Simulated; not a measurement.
# PtCoF6, r2SCAN +U: a self-consistent calculation at fixed positions

Program: an electronic-structure code (development build), plane waves with its own PAW datasets. The cell matches entry 1536613 of the Crystallography Open Database, at 1.025 times its volume per atom.

## Input

Lengths are in Å, energies in eV and positions fractional. Keys for the starting density, mixing and convergence are left out.

```yaml
crystal:
  lattice:
    - [5.041889, 0.0, 0.0]
    - [-2.520944, 4.366407, 0.0]
    - [0.0, -2.910934, 4.641895]
  atoms:
    - { symbol: Pt, position: [0.0, 0.0, 0.0] }
    - { symbol: Co, position: [0.5, 0.0, 0.5], spin: 3.9 }
    - { symbol: F, position: [0.236, 0.876, 0.751] }
    - { symbol: F, position: [0.875, 0.111, 0.751] }
    - { symbol: F, position: [0.64, 0.515, 0.751] }
    - { symbol: F, position: [0.764, 0.124, 0.249] }
    - { symbol: F, position: [0.125, 0.889, 0.249] }
    - { symbol: F, position: [0.36, 0.485, 0.249] }
kpoints:
  mp_grid: { grid: [4, 5, 4], shift: [0.0, 0.5, 0.5] }
magnetization:
  spin_polarized: true
scf:
  occupations: { method: fermi_dirac }
hamiltonian:
  pseudopotentials: { kind: paw }
  xc: r2scan
  hubbard:
    projectors: all-electron-ortho-atomic
    sites: [{ species: Co, l: d, u_eff: 6.53 }]
    double_counting: amf
basis:
  ecutwfc: 500
```

## Result

- Free energy: -22528.5350 eV per cell, -2816.0669 eV per atom (its zero depends on the PAW datasets)
- Energy extrapolated to zero smearing: -22528.5350 eV per cell
- Valence electrons: 77
- k-points at the start of the run: 40
- Spin: collinear
- Total spin moment of the cell: about 1.0 μB

Electrons near each atom are the smooth valence density's integral over a sphere (radii in Å: Pt 1.40, Co 1.39, F 0.96). The spheres may overlap, only waves up to 11 Å⁻¹ are summed, and the values aren't ionic charges. The spin moments are the program's own, from other spheres that don't overlap.

| Atom | Electrons | Spin moment, μB |
|---|---|---|
| Pt 1 | 17.85 | 0.03 |
| Co 2 | 16.44 | 0.87 |
| F 3 | 6.79 | 0.00 |
| F 4 | 6.79 | 0.01 |
| F 5 | 6.79 | 0.01 |
| F 6 | 6.79 | 0.00 |
| F 7 | 6.79 | 0.01 |
| F 8 | 6.79 | 0.01 |

Eigenvalues of the Hubbard occupation matrices (spin up; spin down):

- Co 2 3d: 0.03 0.98 0.99 1.00 1.00; 0.06 0.06 0.99 1.00 1.00

Long-wave Fourier components of the smooth valence density, as its integral over the cell times exp(-iG·r), in electrons:

| h k l | d, Å | Re | Im |
|---|---|---|---|
| 0 0 1 | 4.642 | -0.25 | 0.00 |
| 1 0 0 | 4.166 | 1.19 | 0.00 |
| 1 -1 0 | 4.166 | 1.21 | 0.00 |
| 0 1 -1 | 4.166 | 1.18 | 0.00 |
| 1 0 -1 | 3.699 | 31.5 | 0.00 |
| 1 -1 1 | 3.699 | 31.4 | 0.00 |
| 0 1 0 | 3.699 | 31.4 | 0.00 |
| 0 1 -2 | 2.722 | 16.5 | 0.00 |
| 1 0 1 | 2.722 | 16.4 | 0.00 |
| 1 -1 -1 | 2.722 | 16.5 | 0.00 |
| 1 1 -1 | 2.521 | 6.71 | 0.00 |
| 1 -2 1 | 2.521 | 6.67 | 0.00 |
| 2 -1 0 | 2.521 | 6.70 | 0.00 |
| 0 1 1 | 2.348 | -4.04 | 0.00 |

This state isn't known to be the ground state.
